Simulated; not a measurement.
# In4V3, r2SCAN: a self-consistent calculation at fixed positions

Program: an electronic-structure code (development build), plane waves with its own PAW datasets. The cell is a known structure type with other elements put in, at an estimated volume. It was generated, and needn't be a real material.

## Input

Lengths are in Å, energies in eV and positions fractional. Keys for the starting density, mixing and convergence are left out.

```yaml
crystal:
  lattice:
    - [0.0, 3.450676, 0.0]
    - [6.599929, -1.725338, 0.0]
    - [2.728386, 0.0, -5.547258]
  atoms:
    - { symbol: In, position: [0.6386, 0.2772, 0.0249] }
    - { symbol: In, position: [0.3614, 0.7228, 0.9751] }
    - { symbol: V, position: [0.0, 0.0, 0.0] }
    - { symbol: V, position: [0.2558, 0.5116, 0.693] }
    - { symbol: V, position: [0.7442, 0.4884, 0.307] }
    - { symbol: In, position: [0.109, 0.218, 0.5497] }
    - { symbol: In, position: [0.891, 0.782, 0.4503] }
kpoints:
  mp_grid: { grid: [5, 3, 3], shift: [0.5, 0.0, 0.0] }
magnetization:
  spin_polarized: false
scf:
  occupations: { method: gaussian, width: 0.0922 }
  lower_state_search: "off"
hamiltonian:
  pseudopotentials: { kind: paw }
  xc: r2scan
basis:
  ecutwfc: 500
```

## Result

- Free energy: -31190.3309 eV per cell, -4455.7616 eV per atom (its zero depends on the PAW datasets)
- Energy extrapolated to zero smearing: -31190.3036 eV per cell
- Valence electrons: 91
- k-points at the start of the run: 23
- Spin: not polarised

Electrons near each atom are the smooth valence density's integral over a sphere (radii in Å: In 1.40, V 1.40). The spheres may overlap, only waves up to 11 Å⁻¹ are summed, and the values aren't ionic charges.

| Atom | Electrons |
|---|---|
| In 1 | 11.85 |
| In 2 | 11.85 |
| V 3 | 12.44 |
| V 4 | 12.51 |
| V 5 | 12.51 |
| In 6 | 11.90 |
| In 7 | 11.90 |

Long-wave Fourier components of the smooth valence density, as its integral over the cell times exp(-iG·r), in electrons:

| h k l | d, Å | Re | Im |
|---|---|---|---|
| 0 1 0 | 5.922 | -10.7 | 0.00 |
| 0 0 1 | 5.547 | 4.16 | 0.00 |
| 0 1 1 | 5.412 | 13.0 | 0.00 |
| 0 1 -1 | 3.373 | 8.21 | 0.00 |
| 1 0 0 | 3.313 | 10.4 | 0.00 |
| 1 -1 0 | 3.313 | 10.4 | 0.00 |
| 0 2 1 | 3.283 | 6.87 | 0.00 |
| 0 1 2 | 3.090 | 8.61 | 0.00 |
| 1 0 1 | 3.013 | 8.24 | 0.00 |
| 1 -1 -1 | 3.013 | 8.24 | 0.00 |
| 0 2 0 | 2.961 | -3.31 | 0.00 |
| 0 0 2 | 2.774 | 20.8 | 0.00 |
| 0 2 2 | 2.706 | -29.4 | 0.00 |
| 1 0 -1 | 2.701 | -29.5 | 0.00 |

This state isn't known to be the ground state.
